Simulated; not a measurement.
# Li2Tb2, PBE: a self-consistent calculation at fixed positions

Program: an electronic-structure code (development build), plane waves with its own PAW datasets. The cell is a known structure type with other elements put in, at an estimated volume. It was generated, and needn't be a real material.

## Input

Lengths are in Å, energies in eV and positions fractional. Keys for the starting density, mixing and convergence are left out.

```yaml
crystal:
  lattice:
    - [2.69468195, 2.69468195, 5.3893639]
    - [5.3893639, 2.69468195, 2.69468195]
    - [2.69468195, 5.3893639, 2.69468195]
  atoms:
    - { symbol: Li, position: [0.0, 0.0, 0.0] }
    - { symbol: Li, position: [0.5, 0.5, 0.5] }
    - { symbol: Tb, position: [0.25, 0.25, 0.25], spin: 6.0 }
    - { symbol: Tb, position: [0.75, 0.75, 0.75], spin: 6.0 }
kpoints:
  mp_grid: { grid: [6, 6, 6], shift: [0.0, 0.0, 0.0] }
magnetization:
  spin_polarized: true
scf:
  occupations: { method: gaussian, width: 0.0104 }
hamiltonian:
  pseudopotentials: { kind: paw }
  xc: pbe
basis:
  ecutwfc: 420
```

## Result

- Free energy: -20293.4013 eV per cell, -5073.3503 eV per atom (its zero depends on the PAW datasets)
- Energy extrapolated to zero smearing: -20293.4008 eV per cell
- Valence electrons: 44
- k-points at the start of the run: 112 (the crystal's symmetry wasn't imposed)
- Spin: collinear
- Total spin moment of the cell: about 15.0 μB

Electrons near each atom are the smooth valence density's integral over a sphere (radii in Å: Li 1.40, Tb 1.40). The spheres may overlap, only waves up to 11 Å⁻¹ are summed, and the values aren't ionic charges. The spin moments are the program's own, from other spheres that don't overlap.

| Atom | Electrons | Spin moment, μB |
|---|---|---|
| Li 1 | 3.15 | 0.29 |
| Li 2 | 3.15 | 0.29 |
| Tb 3 | 16.89 | 6.20 |
| Tb 4 | 16.89 | 6.18 |

Long-wave Fourier components of the smooth valence density, as its integral over the cell times exp(-iG·r), in electrons:

| h k l | d, Å | Re | Im |
|---|---|---|---|
| 2 2 2 | 3.112 | -19.9 | 0.00 |
| 0 1 1 | 3.112 | -19.9 | 0.00 |
| 1 0 1 | 3.112 | -19.9 | 0.00 |
| 1 1 0 | 3.112 | -19.9 | 0.00 |
| 1 1 2 | 2.695 | 24.4 | 0.00 |
| 2 1 1 | 2.695 | 24.4 | 0.00 |
| 1 2 1 | 2.695 | 24.4 | 0.00 |
| 3 3 3 | 2.074 | 0.00 | 0.02 |
| 1 0 -1 | 1.905 | 17.2 | 0.00 |
| 0 1 -1 | 1.905 | 17.2 | 0.00 |
| 1 -1 0 | 1.905 | 17.2 | 0.00 |
| 2 3 3 | 1.905 | 17.2 | 0.00 |
| 3 2 3 | 1.905 | 17.2 | 0.00 |
| 3 3 2 | 1.905 | 17.2 | 0.00 |

This state isn't known to be the ground state. An open f shell has many self-consistent states, and a run often ends in a higher one.
